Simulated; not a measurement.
# Na2Ca2As2Se8, r2SCAN: a self-consistent calculation at fixed positions

Program: an electronic-structure code (development build), plane waves with its own PAW datasets. The cell is a known structure type with other elements put in, at an estimated volume. It was generated, and needn't be a real material.

## Input

Lengths are in Å, energies in eV and positions fractional. Keys for the starting density, mixing and convergence are left out.

```yaml
crystal:
  lattice:
    - [-10.170397, 0.0, 0.0]
    - [0.0, -5.066635, 3.439992]
    - [0.0, 5.066635, 3.439992]
  atoms:
    - { symbol: Na, position: [0.75, 0.7772, 0.4094] }
    - { symbol: Na, position: [0.25, 0.4094, 0.7772] }
    - { symbol: Ca, position: [0.5, 0.03778, 0.03778] }
    - { symbol: Ca, position: [0.0, 0.03778, 0.03778] }
    - { symbol: As, position: [0.25, 0.78297, 0.34903] }
    - { symbol: As, position: [0.75, 0.34903, 0.78297] }
    - { symbol: Se, position: [0.4285, 0.5986, 0.1728] }
    - { symbol: Se, position: [0.5715, 0.1728, 0.5986] }
    - { symbol: Se, position: [0.0715, 0.5986, 0.1728] }
    - { symbol: Se, position: [0.9285, 0.1728, 0.5986] }
    - { symbol: Se, position: [0.25, 0.8603, 0.7297] }
    - { symbol: Se, position: [0.75, 0.7297, 0.8603] }
    - { symbol: Se, position: [0.75, 0.3113, 0.1275] }
    - { symbol: Se, position: [0.25, 0.1275, 0.3113] }
kpoints:
  mp_grid: { grid: [2, 3, 3], shift: [0.5, 0.0, 0.0] }
magnetization:
  spin_polarized: false
scf:
  occupations: { method: gaussian, width: 0.0381 }
  lower_state_search: "off"
hamiltonian:
  pseudopotentials: { kind: paw }
  xc: r2scan
basis:
  ecutwfc: 500
```

## Result

- Free energy: -60187.3640 eV per cell, -4299.0974 eV per atom (its zero depends on the PAW datasets)
- Energy extrapolated to zero smearing: -60187.3640 eV per cell
- Valence electrons: 196
- k-points at the start of the run: 4
- Spin: not polarised

Electrons near each atom are the smooth valence density's integral over a sphere (radii in Å: Na 1.40, Ca 1.40, As 1.40, Se 1.40). The spheres may overlap, only waves up to 11 Å⁻¹ are summed, and the values aren't ionic charges.

| Atom | Electrons |
|---|---|
| Na 1 | 8.29 |
| Na 2 | 8.29 |
| Ca 3 | 8.33 |
| Ca 4 | 8.33 |
| As 5 | 14.82 |
| As 6 | 14.82 |
| Se 7 | 15.20 |
| Se 8 | 15.20 |
| Se 9 | 15.20 |
| Se 10 | 15.20 |
| Se 11 | 15.22 |
| Se 12 | 15.22 |
| Se 13 | 15.27 |
| Se 14 | 15.27 |

Long-wave Fourier components of the smooth valence density, as its integral over the cell times exp(-iG·r), in electrons:

| h k l | d, Å | Re | Im |
|---|---|---|---|
| 0 0 1 | 5.692 | 7.19 | -4.99 |
| 0 1 0 | 5.692 | 7.19 | -4.99 |
| 2 0 0 | 5.085 | -46.3 | 0.00 |
| 0 1 -1 | 5.067 | -37.6 | 0.00 |
| 1 0 1 | 4.967 | -27.8 | 11.9 |
| 1 0 -1 | 4.967 | 27.8 | 11.9 |
| 1 1 0 | 4.967 | 27.8 | -11.9 |
| 1 -1 0 | 4.967 | -27.8 | -11.9 |
| 1 1 -1 | 4.535 | -4.02 | 0.00 |
| 1 -1 1 | 4.535 | 4.02 | 0.00 |
| 2 0 1 | 3.792 | 6.01 | -14.3 |
| 2 0 -1 | 3.792 | 6.01 | 14.3 |
| 2 1 0 | 3.792 | 6.01 | -14.3 |
| 2 -1 0 | 3.792 | 6.01 | 14.3 |

This state isn't known to be the ground state.
